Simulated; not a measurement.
# Cu2NO3Ga2, PBE: a self-consistent calculation at fixed positions

Program: an electronic-structure code (development build), plane waves with its own PAW datasets. The cell is a crystal's, with a point defect. It was generated, and needn't be a real material.

## Input

Lengths are in Å, energies in eV and positions fractional. Keys for the starting density, mixing and convergence are left out.

```yaml
crystal:
  lattice:
    - [1.558604, 2.668514, -0.024622]
    - [-1.557639, 2.667956, 0.007867]
    - [-0.123449, -0.036756, 11.745454]
  atoms:
    - { symbol: Cu, position: [0.326541, 0.327638, 0.245823] }
    - { symbol: Cu, position: [0.676242, 0.68404, 0.748134] }
    - { symbol: "N", position: [0.359217, 0.328118, 0.083832] }
    - { symbol: O, position: [0.63863, 0.69269, 0.588663] }
    - { symbol: O, position: [0.322538, 0.314085, 0.410266] }
    - { symbol: O, position: [0.642988, 0.653982, 0.920307] }
    - { symbol: Ga, position: [0.016713, 0.985596, 0.002019] }
    - { symbol: Ga, position: [0.969977, 0.034479, 0.502864] }
kpoints:
  mp_grid: { grid: [7, 7, 2], shift: [0.0, 0.0, 0.5] }
magnetization:
  spin_polarized: false
scf:
  occupations: { method: fermi_dirac }
  lower_state_search: "off"
hamiltonian:
  pseudopotentials: { kind: paw }
  xc: pbe
basis:
  ecutwfc: 420
```

## Result

- Free energy: -22901.1496 eV per cell, -2862.6437 eV per atom (its zero depends on the PAW datasets)
- Energy extrapolated to zero smearing: -22901.0913 eV per cell
- Valence electrons: 87
- k-points at the start of the run: 49
- Spin: not polarised

Electrons near each atom are the smooth valence density's integral over a sphere (radii in Å: Cu 1.40, N 1.02, O 0.95, Ga 1.40). The spheres may overlap, only waves up to 11 Å⁻¹ are summed, and the values aren't ionic charges.

| Atom | Electrons |
|---|---|
| Cu 1 | 18.66 |
| Cu 2 | 18.59 |
| N 3 | 4.80 |
| O 4 | 5.71 |
| O 5 | 5.68 |
| O 6 | 5.69 |
| Ga 7 | 12.80 |
| Ga 8 | 12.44 |

Long-wave Fourier components of the smooth valence density, as its integral over the cell times exp(-iG·r), in electrons:

| h k l | d, Å | Re | Im |
|---|---|---|---|
| 0 0 1 | 11.743 | -0.27 | 0.40 |
| 0 0 2 | 5.872 | -1.90 | -1.28 |
| 0 0 3 | 3.914 | 0.72 | 1.07 |
| 0 0 4 | 2.936 | 37.4 | 2.17 |
| 1 0 0 | 2.691 | -4.81 | 1.12 |
| 0 1 0 | 2.690 | -2.15 | 0.16 |
| 1 1 0 | 2.668 | -6.71 | -1.19 |
| 1 0 -1 | 2.635 | 30.4 | -1.24 |
| 0 1 1 | 2.631 | -31.9 | 3.26 |
| 0 1 -1 | 2.614 | 30.6 | 2.03 |
| 1 0 1 | 2.611 | -30.5 | -2.14 |
| 1 1 -1 | 2.605 | -26.5 | 0.52 |
| 1 1 1 | 2.598 | 30.0 | -0.62 |
| 1 0 -2 | 2.466 | 22.8 | 0.71 |

This state isn't known to be the ground state.
